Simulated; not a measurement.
# TiTl2Cl6, r2SCAN: a self-consistent calculation at fixed positions

Program: an electronic-structure code (development build), plane waves with its own PAW datasets. The cell is a known structure type with other elements put in, at an estimated volume. It was generated, and needn't be a real material.

## Input

Lengths are in Å, energies in eV and positions fractional. Keys for the starting density, mixing and convergence are left out.

```yaml
crystal:
  lattice:
    - [0.0, 4.88768765, 4.88768765]
    - [4.88768765, 0.0, 4.88768765]
    - [4.88768765, 4.88768765, 0.0]
  atoms:
    - { symbol: Ti, position: [0.0, 0.0, 0.0] }
    - { symbol: Tl, position: [0.25, 0.25, 0.25] }
    - { symbol: Tl, position: [0.75, 0.75, 0.75] }
    - { symbol: Cl, position: [0.76, 0.24, 0.24] }
    - { symbol: Cl, position: [0.24, 0.76, 0.24] }
    - { symbol: Cl, position: [0.24, 0.76, 0.76] }
    - { symbol: Cl, position: [0.76, 0.24, 0.76] }
    - { symbol: Cl, position: [0.24, 0.24, 0.76] }
    - { symbol: Cl, position: [0.76, 0.76, 0.24] }
kpoints:
  mp_grid: { grid: [3, 3, 3], shift: [0.0, 0.0, 0.0] }
magnetization:
  spin_polarized: false
scf:
  occupations: { method: fermi_dirac }
  lower_state_search: "off"
hamiltonian:
  pseudopotentials: { kind: paw }
  xc: r2scan
total_charge: -2
basis:
  ecutwfc: 500
```

## Result

- Free energy: -31923.7981 eV per cell, -3547.0887 eV per atom (its zero depends on the PAW datasets)
- Energy extrapolated to zero smearing: -31923.6579 eV per cell
- Valence electrons: 82
- k-points at the start of the run: 4
- Spin: not polarised

Electrons near each atom are the smooth valence density's integral over a sphere (radii in Å: Ti 1.40, Tl 1.40, Cl 1.28). The spheres may overlap, only waves up to 11 Å⁻¹ are summed, and the values aren't ionic charges.

| Atom | Electrons |
|---|---|
| Ti 1 | 11.38 |
| Tl 2 | 11.18 |
| Tl 3 | 11.18 |
| Cl 4 | 6.33 |
| Cl 5 | 6.33 |
| Cl 6 | 6.33 |
| Cl 7 | 6.33 |
| Cl 8 | 6.33 |
| Cl 9 | 6.33 |

Long-wave Fourier components of the smooth valence density, as its integral over the cell times exp(-iG·r), in electrons:

| h k l | d, Å | Re | Im |
|---|---|---|---|
| 0 0 1 | 5.644 | 12.3 | 0.00 |
| 0 1 0 | 5.644 | 12.3 | 0.00 |
| 1 0 0 | 5.644 | 12.3 | 0.00 |
| 1 1 1 | 5.644 | 12.3 | 0.00 |
| 0 1 1 | 4.888 | 0.96 | 0.00 |
| 1 0 1 | 4.888 | 0.96 | 0.00 |
| 1 1 0 | 4.888 | 0.96 | 0.00 |
| 0 1 -1 | 3.456 | 15.5 | 0.00 |
| 1 0 -1 | 3.456 | 15.5 | 0.00 |
| 1 1 2 | 3.456 | 15.5 | 0.00 |
| 1 -1 0 | 3.456 | 15.5 | 0.00 |
| 1 2 1 | 3.456 | 15.5 | 0.00 |
| 2 1 1 | 3.456 | 15.5 | 0.00 |
| 0 1 2 | 2.947 | 6.80 | 0.00 |

This state isn't known to be the ground state.
